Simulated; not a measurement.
# In9Cs3, PBEsol: a self-consistent calculation at fixed positions

Program: an electronic-structure code (development build), plane waves with its own PAW datasets. The cell matches entry 1524224 of the Crystallography Open Database, at 0.987 times its volume per atom.

## Input

Lengths are in Å, energies in eV and positions fractional. Keys for the starting density, mixing and convergence are left out.

```yaml
crystal:
  lattice:
    - [0.0, 7.016984, 0.0]
    - [7.016984, 0.0, 0.0]
    - [3.508492, 3.508492, -8.365715]
  atoms:
    - { symbol: In, position: [0.6084, 0.305, 0.7832] }
    - { symbol: In, position: [0.695, 0.3916, 0.2168] }
    - { symbol: In, position: [0.6084, 0.9118, 0.7832] }
    - { symbol: In, position: [0.0882, 0.3916, 0.2168] }
    - { symbol: In, position: [0.5, 0.5, 0.0] }
    - { symbol: In, position: [0.7792, 0.5726, 0.4416] }
    - { symbol: In, position: [0.4274, 0.2208, 0.5584] }
    - { symbol: In, position: [0.7792, 0.9858, 0.4416] }
    - { symbol: In, position: [0.0142, 0.2208, 0.5584] }
    - { symbol: Cs, position: [0.1278, 0.6278, 0.7444] }
    - { symbol: Cs, position: [0.3722, 0.8722, 0.2556] }
    - { symbol: Cs, position: [0.0, 0.0, 0.0] }
kpoints:
  mp_grid: { grid: [3, 3, 2], shift: [0.5, 0.5, 0.0] }
magnetization:
  spin_polarized: false
scf:
  occupations: { method: fermi_dirac }
  lower_state_search: "off"
hamiltonian:
  pseudopotentials: { kind: paw }
  xc: pbesol
basis:
  ecutwfc: 420
```

## Result

- Free energy: -66488.1279 eV per cell, -5540.6773 eV per atom (its zero depends on the PAW datasets)
- Energy extrapolated to zero smearing: -66488.1082 eV per cell
- Valence electrons: 144
- k-points at the start of the run: 8
- Spin: not polarised

Electrons near each atom are the smooth valence density's integral over a sphere (radii in Å: In 1.40, Cs 1.40). The spheres may overlap, only waves up to 11 Å⁻¹ are summed, and the values aren't ionic charges.

| Atom | Electrons |
|---|---|
| In 1 | 11.52 |
| In 2 | 11.52 |
| In 3 | 11.52 |
| In 4 | 11.52 |
| In 5 | 11.55 |
| In 6 | 11.48 |
| In 7 | 11.48 |
| In 8 | 11.48 |
| In 9 | 11.48 |
| Cs 10 | 6.68 |
| Cs 11 | 6.68 |
| Cs 12 | 6.68 |

Long-wave Fourier components of the smooth valence density, as its integral over the cell times exp(-iG·r), in electrons:

| h k l | d, Å | Re | Im |
|---|---|---|---|
| 0 0 1 | 8.366 | -15.8 | 0.00 |
| 0 1 0 | 6.471 | -11.2 | -25.6 |
| 0 1 1 | 6.471 | -11.2 | 25.6 |
| 1 0 0 | 6.471 | -11.2 | 25.6 |
| 1 0 1 | 6.471 | -11.2 | -25.6 |
| 1 1 1 | 4.962 | 2.30 | 0.00 |
| 1 -1 0 | 4.962 | 2.29 | 0.00 |
| 0 1 2 | 4.366 | -11.8 | 4.26 |
| 0 1 -1 | 4.366 | -11.8 | -4.25 |
| 1 0 2 | 4.366 | -11.8 | -4.26 |
| 1 0 -1 | 4.366 | -11.8 | 4.25 |
| 1 1 0 | 4.268 | 2.50 | 0.00 |
| 1 -1 1 | 4.268 | 2.51 | 0.00 |
| 1 -1 -1 | 4.268 | 2.51 | 0.00 |

This state isn't known to be the ground state.
